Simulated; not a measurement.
# Ti4C2S2, PBE: a self-consistent calculation at fixed positions

Program: an electronic-structure code (development build), plane waves with its own PAW datasets. The cell is strained, with displaced atoms. It was generated, and needn't be a real material.

## Input

Lengths are in Å, energies in eV and positions fractional. Keys for the starting density, mixing and convergence are left out.

```yaml
crystal:
  lattice:
    - [1.631639, 2.845625, -0.016096]
    - [-1.553046, 2.800249, -0.016864]
    - [0.002678, -0.066395, 10.976622]
  atoms:
    - { symbol: Ti, position: [0.334465, 0.352469, 0.109245] }
    - { symbol: Ti, position: [0.654876, 0.663035, 0.592088] }
    - { symbol: Ti, position: [0.334511, 0.327281, 0.400721] }
    - { symbol: Ti, position: [0.673022, 0.665337, 0.900848] }
    - { symbol: C, position: [0.969702, 0.021954, 0.995173] }
    - { symbol: C, position: [0.039287, 0.987616, 0.489408] }
    - { symbol: S, position: [0.690272, 0.64622, 0.253624] }
    - { symbol: S, position: [0.341046, 0.352133, 0.752643] }
kpoints:
  mp_grid: { grid: [6, 7, 2], shift: [0.0, 0.5, 0.5] }
magnetization:
  spin_polarized: false
scf:
  occupations: { method: fermi_dirac }
  lower_state_search: "off"
hamiltonian:
  pseudopotentials: { kind: paw }
  xc: pbe
basis:
  ecutwfc: 420
```

## Result

- Free energy: -12314.2651 eV per cell, -1539.2831 eV per atom (its zero depends on the PAW datasets)
- Energy extrapolated to zero smearing: -12314.2292 eV per cell
- Valence electrons: 68
- k-points at the start of the run: 42
- Spin: not polarised

Electrons near each atom are the smooth valence density's integral over a sphere (radii in Å: Ti 1.40, C 1.06, S 1.32). The spheres may overlap, only waves up to 11 Å⁻¹ are summed, and the values aren't ionic charges.

| Atom | Electrons |
|---|---|
| Ti 1 | 11.27 |
| Ti 2 | 11.31 |
| Ti 3 | 11.59 |
| Ti 4 | 11.43 |
| C 5 | 3.89 |
| C 6 | 4.00 |
| S 7 | 5.71 |
| S 8 | 5.60 |

Long-wave Fourier components of the smooth valence density, as its integral over the cell times exp(-iG·r), in electrons:

| h k l | d, Å | Re | Im |
|---|---|---|---|
| 0 0 1 | 10.976 | -0.76 | -1.14 |
| 0 0 2 | 5.488 | 10.1 | 1.05 |
| 0 0 3 | 3.659 | -2.47 | 0.53 |
| 1 1 0 | 2.822 | -10.4 | 0.03 |
| 1 0 0 | 2.807 | -11.8 | -0.02 |
| 0 0 4 | 2.744 | -12.7 | 1.07 |
| 1 1 -1 | 2.741 | -9.64 | 0.76 |
| 0 1 0 | 2.740 | -12.5 | 0.06 |
| 1 1 1 | 2.725 | 10.3 | 1.64 |
| 1 0 -1 | 2.723 | 10.5 | 1.52 |
| 1 0 1 | 2.716 | -8.93 | 1.10 |
| 0 1 -1 | 2.663 | 9.33 | -0.40 |
| 0 1 1 | 2.655 | -10.2 | 0.48 |
| 1 1 -2 | 2.522 | 1.32 | -0.32 |

This state isn't known to be the ground state.
